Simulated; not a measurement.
# ZnSc, PBE: a self-consistent calculation at fixed positions

Program: an electronic-structure code (development build), plane waves with its own PAW datasets. The cell is strained, with displaced atoms. It was generated, and needn't be a real material.

## Input

Lengths are in Å, energies in eV and positions fractional. Keys for the starting density, mixing and convergence are left out.

```yaml
crystal:
  lattice:
    - [3.350267, 0.003926, -0.001394]
    - [0.003926, 3.344518, 0.003233]
    - [-0.001394, 0.003233, 3.350432]
  atoms:
    - { symbol: Zn, position: [0.472408, 0.60115, 0.573874] }
    - { symbol: Sc, position: [0.018282, 0.975862, 0.932688] }
kpoints:
  mp_grid: { grid: [5, 5, 5], shift: [0.0, 0.5, 0.0] }
magnetization:
  spin_polarized: false
scf:
  occupations: { method: fermi_dirac }
  lower_state_search: "off"
hamiltonian:
  pseudopotentials: { kind: paw }
  xc: pbe
basis:
  ecutwfc: 420
```

## Result

- Free energy: -5454.6415 eV per cell, -2727.3207 eV per atom (its zero depends on the PAW datasets)
- Energy extrapolated to zero smearing: -5454.6096 eV per cell
- Valence electrons: 23
- k-points at the start of the run: 63
- Spin: not polarised

Electrons near each atom are the smooth valence density's integral over a sphere (radii in Å: Zn 1.40, Sc 1.40). The spheres may overlap, only waves up to 11 Å⁻¹ are summed, and the values aren't ionic charges.

| Atom | Electrons |
|---|---|
| Zn 1 | 11.50 |
| Sc 2 | 9.67 |

Long-wave Fourier components of the smooth valence density, as its integral over the cell times exp(-iG·r), in electrons:

| h k l | d, Å | Re | Im |
|---|---|---|---|
| 0 0 1 | 3.350 | -1.73 | 6.90 |
| 1 0 0 | 3.350 | -1.99 | -2.36 |
| 0 1 0 | 3.345 | -0.39 | 6.41 |
| 1 0 -1 | 2.370 | 10.1 | 1.75 |
| 1 1 0 | 2.370 | 11.4 | -3.04 |
| 0 1 1 | 2.369 | 7.42 | -3.72 |
| 1 0 1 | 2.368 | 11.7 | -0.56 |
| 0 1 -1 | 2.365 | 11.9 | -2.57 |
| 1 -1 0 | 2.364 | 9.75 | 3.91 |
| 1 1 1 | 1.935 | -0.08 | 6.63 |
| 1 1 -1 | 1.934 | -2.44 | -1.50 |
| 1 -1 -1 | 1.933 | 1.34 | -8.32 |
| 1 -1 1 | 1.930 | -1.84 | -1.45 |
| 0 0 2 | 1.675 | 5.25 | -2.01 |

This state isn't known to be the ground state.
